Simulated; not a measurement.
# Cl6N3B3, r2SCAN: a self-consistent calculation at fixed positions

Program: an electronic-structure code (development build), plane waves with its own PAW datasets. The cell is disordered. It was generated, and needn't be a real material.

## Input

Lengths are in Å, energies in eV and positions fractional. Keys for the starting density, mixing and convergence are left out.

```yaml
crystal:
  lattice:
    - [6.980925, 0.084701, -1.891752]
    - [-0.538667, 6.648007, -0.213286]
    - [0.463014, 1.161318, 5.354975]
  atoms:
    - { symbol: Cl, position: [0.347045, 0.032974, 0.337243] }
    - { symbol: Cl, position: [0.148178, 0.869719, 0.892275] }
    - { symbol: Cl, position: [0.757294, 0.115979, 0.331031] }
    - { symbol: "N", position: [0.409033, 0.702418, 0.692992] }
    - { symbol: "N", position: [0.111374, 0.223542, 0.550489] }
    - { symbol: "N", position: [0.112161, 0.448914, 0.139699] }
    - { symbol: Cl, position: [0.654418, 0.597256, 0.417717] }
    - { symbol: Cl, position: [0.773141, 0.690985, 0.92719] }
    - { symbol: Cl, position: [0.842972, 0.278871, 0.818497] }
    - { symbol: B, position: [0.444199, 0.396722, 0.042287] }
    - { symbol: B, position: [0.066041, 0.674235, 0.463185] }
    - { symbol: B, position: [0.498154, 0.065188, 0.844299] }
kpoints:
  mp_grid: { grid: [3, 3, 4], shift: [0.0, 0.0, 0.0] }
magnetization:
  spin_polarized: false
scf:
  occupations: { method: fermi_dirac, width: 0.0758 }
  lower_state_search: "off"
hamiltonian:
  pseudopotentials: { kind: paw }
  xc: r2scan
basis:
  ecutwfc: 500
```

## Result

- Free energy: -8093.9476 eV per cell, -674.4956 eV per atom (its zero depends on the PAW datasets)
- Energy extrapolated to zero smearing: -8093.8289 eV per cell
- Valence electrons: 66
- k-points at the start of the run: 19
- Spin: not polarised

Electrons near each atom are the smooth valence density's integral over a sphere (radii in Å: Cl 1.28, N 1.02, B 1.15). The spheres may overlap, only waves up to 11 Å⁻¹ are summed, and the values aren't ionic charges.

| Atom | Electrons |
|---|---|
| Cl 1 | 5.96 |
| Cl 2 | 5.95 |
| Cl 3 | 5.95 |
| N 4 | 4.06 |
| N 5 | 3.99 |
| N 6 | 4.04 |
| Cl 7 | 5.94 |
| Cl 8 | 5.95 |
| Cl 9 | 5.91 |
| B 10 | 1.73 |
| B 11 | 1.71 |
| B 12 | 1.74 |

Long-wave Fourier components of the smooth valence density, as its integral over the cell times exp(-iG·r), in electrons:

| h k l | d, Å | Re | Im |
|---|---|---|---|
| 1 0 0 | 7.124 | 1.93 | 2.32 |
| 0 1 0 | 6.570 | 0.64 | 0.46 |
| 0 0 1 | 5.343 | -0.49 | 1.32 |
| 1 -1 0 | 4.902 | -3.12 | -0.60 |
| 1 1 0 | 4.761 | 0.11 | -11.0 |
| 1 0 -1 | 4.656 | 4.21 | -1.72 |
| 0 1 1 | 4.528 | -7.55 | 2.36 |
| 1 -1 -1 | 4.130 | -1.48 | -4.00 |
| 1 0 1 | 3.974 | 4.05 | 2.87 |
| 0 1 -1 | 3.846 | 2.30 | 4.05 |
| 1 1 1 | 3.573 | 5.49 | 13.0 |
| 2 0 0 | 3.562 | -8.19 | -2.38 |
| 1 1 -1 | 3.537 | -5.96 | -1.10 |
| 0 2 0 | 3.285 | -4.16 | -7.99 |

This state isn't known to be the ground state.
